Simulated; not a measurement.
# Te6Cr2As2, r2SCAN: a self-consistent calculation at fixed positions

Program: an electronic-structure code (development build), plane waves with its own PAW datasets. The cell is a known structure type with other elements put in, at an estimated volume. It was generated, and needn't be a real material.

## Input

Lengths are in Å, energies in eV and positions fractional. Keys for the starting density, mixing and convergence are left out.

```yaml
crystal:
  lattice:
    - [6.78372, 0.0, 0.0]
    - [-3.39186, 5.874877, 0.0]
    - [-3.39186, 1.958292, 6.789329]
  atoms:
    - { symbol: Te, position: [0.9112, 0.7188, 0.7446] }
    - { symbol: Te, position: [0.2812, 0.4478, 0.7446] }
    - { symbol: Te, position: [0.5522, 0.0888, 0.7446] }
    - { symbol: Te, position: [0.0888, 0.2812, 0.2554] }
    - { symbol: Te, position: [0.7188, 0.5522, 0.2554] }
    - { symbol: Te, position: [0.4478, 0.9112, 0.2554] }
    - { symbol: Cr, position: [0.3302, 0.6698, 0.9906] }
    - { symbol: Cr, position: [0.6698, 0.3302, 0.0094] }
    - { symbol: As, position: [0.059, 0.941, 0.177] }
    - { symbol: As, position: [0.941, 0.059, 0.823] }
kpoints:
  mp_grid: { grid: [3, 3, 3], shift: [0.0, 0.0, 0.0] }
magnetization:
  spin_polarized: false
scf:
  occupations: { method: fermi_dirac, width: 0.0311 }
  lower_state_search: "off"
hamiltonian:
  pseudopotentials: { kind: paw }
  xc: r2scan
basis:
  ecutwfc: 500
```

## Result

- Free energy: -58460.7460 eV per cell, -5846.0746 eV per atom (its zero depends on the PAW datasets)
- Energy extrapolated to zero smearing: -58460.7127 eV per cell
- Valence electrons: 154
- k-points at the start of the run: 6
- Spin: not polarised

Electrons near each atom are the smooth valence density's integral over a sphere (radii in Å: Te 1.40, Cr 1.40, As 1.40). The spheres may overlap, only waves up to 11 Å⁻¹ are summed, and the values aren't ionic charges.

| Atom | Electrons |
|---|---|
| Te 1 | 14.14 |
| Te 2 | 14.14 |
| Te 3 | 14.14 |
| Te 4 | 14.14 |
| Te 5 | 14.14 |
| Te 6 | 14.14 |
| Cr 7 | 13.13 |
| Cr 8 | 13.13 |
| As 9 | 14.29 |
| As 10 | 14.29 |

Long-wave Fourier components of the smooth valence density, as its integral over the cell times exp(-iG·r), in electrons:

| h k l | d, Å | Re | Im |
|---|---|---|---|
| 0 0 1 | 6.789 | 34.7 | 0.00 |
| 1 0 0 | 5.645 | 4.59 | 0.00 |
| 0 1 0 | 5.645 | 4.59 | 0.00 |
| 1 -1 -1 | 5.645 | 4.59 | 0.00 |
| 1 0 -1 | 5.089 | 2.87 | 0.00 |
| 1 -1 0 | 5.089 | 2.87 | 0.00 |
| 0 1 1 | 5.089 | 2.87 | 0.00 |
| 0 1 -1 | 3.848 | -4.07 | 0.00 |
| 1 0 1 | 3.848 | -4.07 | 0.00 |
| 1 -1 -2 | 3.848 | -4.07 | 0.00 |
| 0 0 2 | 3.395 | -54.7 | 0.00 |
| 1 1 0 | 3.392 | 11.7 | 0.00 |
| 1 -2 -1 | 3.392 | 11.7 | 0.00 |
| 2 -1 -1 | 3.392 | 11.7 | 0.00 |

This state isn't known to be the ground state.
